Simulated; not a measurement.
# Li4P2Cu2, PBE: a self-consistent calculation at fixed positions

Program: an electronic-structure code (development build), plane waves with its own PAW datasets. The cell matches entry 1528022 of the Crystallography Open Database, at 0.972 times its volume per atom.

## Input

Lengths are in Å, energies in eV and positions fractional. Keys for the starting density, mixing and convergence are left out.

```yaml
crystal:
  lattice:
    - [2.003546, 3.47024, 0.0]
    - [-2.003546, 3.47024, 0.0]
    - [0.0, 0.0, 7.651613]
  atoms:
    - { symbol: Li, position: [0.3333, 0.3334, 0.58] }
    - { symbol: Li, position: [0.6667, 0.6666, 0.42] }
    - { symbol: Li, position: [0.3333, 0.3334, 0.88] }
    - { symbol: Li, position: [0.6667, 0.6666, 0.12] }
    - { symbol: P, position: [0.3333, 0.3334, 0.24] }
    - { symbol: P, position: [0.6667, 0.6666, 0.76] }
    - { symbol: Cu, position: [0.0, 0.0, 0.229] }
    - { symbol: Cu, position: [0.0, 0.0, 0.771] }
kpoints:
  mp_grid: { grid: [5, 5, 3], shift: [0.0, 0.0, 0.5] }
magnetization:
  spin_polarized: false
scf:
  occupations: { method: fermi_dirac }
  lower_state_search: "off"
hamiltonian:
  pseudopotentials: { kind: paw }
  xc: pbe
basis:
  ecutwfc: 420
```

## Result

- Free energy: -15584.6479 eV per cell, -1948.0810 eV per atom (its zero depends on the PAW datasets)
- Energy extrapolated to zero smearing: -15584.6267 eV per cell
- Valence electrons: 60
- k-points at the start of the run: 24
- Spin: not polarised

Electrons near each atom are the smooth valence density's integral over a sphere (radii in Å: Li 1.40, P 1.39, Cu 1.40). The spheres may overlap, only waves up to 11 Å⁻¹ are summed, and the values aren't ionic charges.

| Atom | Electrons |
|---|---|
| Li 1 | 2.88 |
| Li 2 | 2.88 |
| Li 3 | 3.17 |
| Li 4 | 3.17 |
| P 5 | 4.77 |
| P 6 | 4.77 |
| Cu 7 | 18.78 |
| Cu 8 | 18.78 |

Long-wave Fourier components of the smooth valence density, as the integral over the cell of the density times exp(-iG·r), in electrons:

| h k l | d, Å | Re | Im |
|---|---|---|---|
| 0 0 1 | 7.652 | 4.55 | 0.00 |
| 0 0 2 | 3.826 | -33.8 | 0.00 |
| 0 1 0 | 3.470 | 24.5 | 0.00 |
| 1 1 0 | 3.470 | 24.5 | 0.00 |
| 1 0 0 | 3.470 | 24.5 | 0.00 |
| 0 1 1 | 3.160 | 4.44 | 0.00 |
| 0 1 -1 | 3.160 | 3.68 | 0.00 |
| 1 1 1 | 3.160 | 3.68 | 0.00 |
| 1 1 -1 | 3.160 | 4.44 | 0.00 |
| 1 0 1 | 3.160 | 4.44 | 0.00 |
| 1 0 -1 | 3.160 | 3.68 | 0.00 |
| 0 1 2 | 2.570 | -25.6 | 0.00 |
| 0 1 -2 | 2.570 | -26.1 | 0.00 |
| 1 0 2 | 2.570 | -25.6 | 0.00 |

This state isn't known to be the ground state.
